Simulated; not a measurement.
# Pb2V6, r2SCAN: a self-consistent calculation at fixed positions

Program: an electronic-structure code (development build), plane waves with its own PAW datasets. The cell is strained, with displaced atoms. It was generated, and needn't be a real material.

## Input

Lengths are in Å, energies in eV and positions fractional. Keys for the starting density, mixing and convergence are left out.

```yaml
crystal:
  lattice:
    - [5.013577, 0.0353, 0.054645]
    - [0.0353, 4.976547, -0.03587]
    - [0.054645, -0.03587, 5.036163]
  atoms:
    - { symbol: Pb, position: [0.996022, 0.962375, 0.0155] }
    - { symbol: Pb, position: [0.503726, 0.498342, 0.495219] }
    - { symbol: V, position: [0.218551, 0.994953, 0.529916] }
    - { symbol: V, position: [0.516638, 0.733381, 0.979735] }
    - { symbol: V, position: [0.746679, 0.019637, 0.499515] }
    - { symbol: V, position: [0.531508, 0.257043, 0.990405] }
    - { symbol: V, position: [0.003335, 0.498994, 0.75867] }
    - { symbol: V, position: [0.005871, 0.507438, 0.26523] }
kpoints:
  mp_grid: { grid: [4, 4, 4], shift: [0.5, 0.0, 0.5] }
magnetization:
  spin_polarized: false
scf:
  occupations: { method: fermi_dirac, width: 0.0703 }
  lower_state_search: "off"
hamiltonian:
  pseudopotentials: { kind: paw }
  xc: r2scan
basis:
  ecutwfc: 500
```

## Result

- Free energy: -41342.0233 eV per cell, -5167.7529 eV per atom (its zero depends on the PAW datasets)
- Energy extrapolated to zero smearing: -41341.9489 eV per cell
- Valence electrons: 106
- k-points at the start of the run: 32
- Spin: not polarised

Electrons near each atom are the smooth valence density's integral over a sphere (radii in Å: Pb 1.40, V 1.40). The spheres may overlap, only waves up to 11 Å⁻¹ are summed, and the values aren't ionic charges.

| Atom | Electrons |
|---|---|
| Pb 1 | 12.57 |
| Pb 2 | 12.54 |
| V 3 | 12.28 |
| V 4 | 12.34 |
| V 5 | 12.32 |
| V 6 | 12.27 |
| V 7 | 12.32 |
| V 8 | 12.31 |

Long-wave Fourier components of the smooth valence density, as the integral over the cell of the density times exp(-iG·r), in electrons:

| h k l | d, Å | Re | Im |
|---|---|---|---|
| 0 0 1 | 5.035 | -0.42 | 2.73 |
| 1 0 0 | 5.012 | 2.20 | 3.42 |
| 0 1 0 | 4.976 | -2.02 | 1.83 |
| 1 0 1 | 3.592 | -1.46 | 0.55 |
| 0 1 -1 | 3.565 | -2.22 | 1.92 |
| 1 1 0 | 3.557 | 4.00 | 3.01 |
| 1 0 -1 | 3.514 | -4.30 | 4.46 |
| 0 1 1 | 3.514 | -2.22 | 3.82 |
| 1 -1 0 | 3.506 | -0.65 | -2.03 |
| 1 -1 1 | 2.912 | 0.99 | -2.13 |
| 1 1 1 | 2.912 | 2.17 | 0.89 |
| 1 1 -1 | 2.898 | -3.47 | 1.89 |
| 1 -1 -1 | 2.843 | -0.10 | -1.01 |
| 0 0 2 | 2.517 | 26.0 | 1.43 |

This state isn't known to be the ground state.
